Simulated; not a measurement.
# Fe2Al2, a composed functional: a self-consistent calculation at fixed positions

Program: an electronic-structure code (development build), plane waves with its own PAW datasets. The cell is a known structure type with other elements put in, then strained and with its atoms displaced. It was generated, and needn't be a real material.

## Input

Lengths are in Å, energies in eV and positions fractional. Keys for the starting density, mixing and convergence are left out.

```yaml
crystal:
  lattice:
    - [3.723699, -0.042789, -0.003812]
    - [-0.042789, 3.799144, 0.019589]
    - [-0.003665, 0.018831, 3.472937]
  atoms:
    - { symbol: Fe, position: [0.999719, 0.489068, 0.488686] }
    - { symbol: Fe, position: [0.499225, 0.001876, 0.491373] }
    - { symbol: Al, position: [0.996762, 0.987212, 0.006579] }
    - { symbol: Al, position: [0.502888, 0.500141, 0.994057] }
kpoints:
  mp_grid: { grid: [5, 5, 5], shift: [0.0, 0.0, 0.0] }
magnetization:
  spin_polarized: false
scf:
  occupations: { method: fermi_dirac }
  lower_state_search: "off"
hamiltonian:
  pseudopotentials: { kind: paw }
  xc:
    exchange: { pbe: { weight: 1.0, kappa: 1.031, mu: 0.2093 } }
    correlation: { pbe: { weight: 1.0, beta: 0.0494 } }
basis:
  ecutwfc: 420
```

## Result

- Free energy: -10043.0595 eV per cell, -2510.7649 eV per atom (its zero depends on the PAW datasets)
- Energy extrapolated to zero smearing: -10042.9393 eV per cell
- Valence electrons: 38
- k-points at the start of the run: 63
- Spin: not polarised

Electrons near each atom are the smooth valence density's integral over a sphere (radii in Å: Fe 1.40, Al 1.40). The spheres may overlap, only waves up to 11 Å⁻¹ are summed, and the values aren't ionic charges.

| Atom | Electrons |
|---|---|
| Fe 1 | 16.01 |
| Fe 2 | 16.01 |
| Al 3 | 2.63 |
| Al 4 | 2.62 |

Long-wave Fourier components of the smooth valence density, as its integral over the cell times exp(-iG·r), in electrons:

| h k l | d, Å | Re | Im |
|---|---|---|---|
| 0 1 0 | 3.798 | 0.03 | -0.94 |
| 0 0 1 | 3.473 | -23.0 | -1.58 |
| 1 -1 0 | 2.689 | -20.8 | 0.51 |
| 1 1 0 | 2.629 | -20.6 | -0.65 |
| 0 1 1 | 2.576 | -0.09 | 1.01 |
| 0 1 -1 | 2.550 | 0.02 | 0.70 |
| 1 0 -1 | 2.542 | 0.01 | 0.24 |
| 1 0 1 | 2.537 | 0.01 | -0.16 |
| 1 -1 -1 | 2.135 | 17.6 | -1.56 |
| 1 -1 1 | 2.117 | 17.5 | 0.67 |
| 1 1 1 | 2.102 | 17.3 | 1.65 |
| 1 1 -1 | 2.090 | 17.2 | -0.55 |
| 0 2 0 | 1.899 | 15.5 | 0.88 |
| 2 0 0 | 1.861 | 15.2 | 0.10 |

This state isn't known to be the ground state.
